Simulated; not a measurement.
# Ca8Cd4, r2SCAN: a self-consistent calculation at fixed positions

Program: an electronic-structure code (development build), plane waves with its own PAW datasets. The cell is a known structure type with other elements put in, at an estimated volume. It was generated, and needn't be a real material.

## Input

Lengths are in Å, energies in eV and positions fractional. Keys for the starting density, mixing and convergence are left out.

```yaml
crystal:
  lattice:
    - [7.286779, 0.0, 0.0]
    - [0.0, 5.379996, 0.0]
    - [0.0, 0.0, 10.006174]
  atoms:
    - { symbol: Ca, position: [0.03433, 0.25, 0.70169] }
    - { symbol: Ca, position: [0.46567, 0.75, 0.20169] }
    - { symbol: Ca, position: [0.53433, 0.25, 0.79831] }
    - { symbol: Ca, position: [0.96567, 0.75, 0.29831] }
    - { symbol: Cd, position: [0.22444, 0.25, 0.38657] }
    - { symbol: Cd, position: [0.27556, 0.75, 0.88657] }
    - { symbol: Cd, position: [0.72444, 0.25, 0.11343] }
    - { symbol: Cd, position: [0.77556, 0.75, 0.61343] }
    - { symbol: Ca, position: [0.1739, 0.25, 0.06482] }
    - { symbol: Ca, position: [0.3261, 0.75, 0.56482] }
    - { symbol: Ca, position: [0.6739, 0.25, 0.43518] }
    - { symbol: Ca, position: [0.8261, 0.75, 0.93518] }
kpoints:
  mp_grid: { grid: [3, 4, 2], shift: [0.5, 0.5, 0.0] }
magnetization:
  spin_polarized: false
scf:
  occupations: { method: cold, width: 0.1025 }
  lower_state_search: "off"
hamiltonian:
  pseudopotentials: { kind: paw }
  xc: r2scan
basis:
  ecutwfc: 500
```

## Result

- Free energy: -47649.1525 eV per cell, -3970.7627 eV per atom (its zero depends on the PAW datasets)
- Energy extrapolated to zero smearing: -47649.1508 eV per cell
- Valence electrons: 160
- k-points at the start of the run: 8
- Spin: not polarised

Electrons near each atom are the smooth valence density's integral over a sphere (radii in Å: Ca 1.40, Cd 1.40). The spheres may overlap, only waves up to 11 Å⁻¹ are summed, and the values aren't ionic charges.

| Atom | Electrons |
|---|---|
| Ca 1 | 8.32 |
| Ca 2 | 8.32 |
| Ca 3 | 8.32 |
| Ca 4 | 8.32 |
| Cd 5 | 18.74 |
| Cd 6 | 18.74 |
| Cd 7 | 18.74 |
| Cd 8 | 18.74 |
| Ca 9 | 8.35 |
| Ca 10 | 8.35 |
| Ca 11 | 8.35 |
| Ca 12 | 8.35 |

Long-wave Fourier components of the smooth valence density, as its integral over the cell times exp(-iG·r), in electrons:

| h k l | d, Å | Re | Im |
|---|---|---|---|
| 1 0 1 | 5.890 | -4.37 | 0.00 |
| 1 0 -1 | 5.890 | -4.37 | 0.00 |
| 0 0 2 | 5.003 | 5.83 | 0.00 |
| 0 1 1 | 4.739 | -27.5 | 0.00 |
| 0 1 -1 | 4.739 | 27.5 | 0.00 |
| 1 0 2 | 4.125 | 41.4 | 0.00 |
| 1 0 -2 | 4.125 | -41.4 | 0.00 |
| 1 1 1 | 3.972 | 26.8 | 0.00 |
| 1 1 -1 | 3.972 | 26.8 | 0.00 |
| 1 -1 1 | 3.972 | -26.8 | 0.00 |
| 1 -1 -1 | 3.972 | -26.8 | 0.00 |
| 2 0 0 | 3.643 | -49.0 | 0.00 |
| 2 0 1 | 3.424 | -10.2 | 0.00 |
| 2 0 -1 | 3.424 | 10.2 | 0.00 |

This state isn't known to be the ground state.
